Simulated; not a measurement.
# Ba2Ti2O6, r2SCAN +U: a self-consistent calculation at fixed positions

Program: an electronic-structure code (development build), plane waves with its own PAW datasets. The cell matches entry 2100862 of the Crystallography Open Database, at 1.014 times its volume per atom.

## Input

Lengths are in Å, energies in eV and positions fractional. Keys for the starting density, mixing and convergence are left out.

```yaml
crystal:
  lattice:
    - [4.02440711, 0.0, 0.0]
    - [0.0, 8.04881422, 0.0]
    - [0.0, 0.0, 4.02440711]
  atoms:
    - { symbol: Ba, position: [0.5, 0.25, 0.5] }
    - { symbol: Ba, position: [0.5, 0.75, 0.5] }
    - { symbol: Ti, position: [0.0, 0.0, 0.0] }
    - { symbol: Ti, position: [0.0, 0.5, 0.0] }
    - { symbol: O, position: [0.5, 0.0, 0.0] }
    - { symbol: O, position: [0.5, 0.5, 0.0] }
    - { symbol: O, position: [0.0, 0.25, 0.0] }
    - { symbol: O, position: [0.0, 0.75, 0.0] }
    - { symbol: O, position: [0.0, 0.0, 0.5] }
    - { symbol: O, position: [0.0, 0.5, 0.5] }
kpoints:
  mp_grid: { grid: [5, 3, 5], shift: [0.5, 0.5, 0.5] }
magnetization:
  spin_polarized: true
scf:
  occupations: { method: gaussian, width: 0.0257 }
hamiltonian:
  pseudopotentials: { kind: paw }
  xc: r2scan
  hubbard:
    projectors: all-electron-ortho-atomic
    sites: [{ species: Ti, l: d, u_eff: 6.5 }]
basis:
  ecutwfc: 500
```

## Result

- Free energy: -20356.8903 eV per cell, -2035.6890 eV per atom (its zero depends on the PAW datasets)
- Energy extrapolated to zero smearing: -20356.8903 eV per cell
- Valence electrons: 80
- k-points at the start of the run: 12
- Spin: collinear, with every site's spin moment under 0.01 μB

Electrons near each atom are the smooth valence density's integral over a sphere (radii in Å: Ba 1.40, Ti 1.40, O 0.95). The spheres may overlap, only waves up to 11 Å⁻¹ are summed, and the values aren't ionic charges.

| Atom | Electrons |
|---|---|
| Ba 1 | 7.44 |
| Ba 2 | 7.44 |
| Ti 3 | 11.37 |
| Ti 4 | 11.37 |
| O 5 | 5.77 |
| O 6 | 5.77 |
| O 7 | 5.77 |
| O 8 | 5.77 |
| O 9 | 5.77 |
| O 10 | 5.77 |

Long-wave Fourier components of the smooth valence density, as its integral over the cell times exp(-iG·r), in electrons:

| h k l | d, Å | Re | Im |
|---|---|---|---|
| 0 0 1 | 4.024 | 16.8 | 0.00 |
| 0 2 0 | 4.024 | 16.8 | 0.00 |
| 1 0 0 | 4.024 | 16.8 | 0.00 |
| 0 2 1 | 2.846 | 10.7 | 0.00 |
| 0 2 -1 | 2.846 | 10.7 | 0.00 |
| 1 0 1 | 2.846 | 10.7 | 0.00 |
| 1 0 -1 | 2.846 | 10.7 | 0.00 |
| 1 2 0 | 2.846 | 10.7 | 0.00 |
| 1 -2 0 | 2.846 | 10.7 | 0.00 |
| 1 2 1 | 2.324 | -14.6 | 0.00 |
| 1 2 -1 | 2.324 | -14.6 | 0.00 |
| 1 -2 1 | 2.324 | -14.6 | 0.00 |
| 1 -2 -1 | 2.324 | -14.6 | 0.00 |
| 0 0 2 | 2.012 | 30.0 | 0.00 |

This state isn't known to be the ground state.
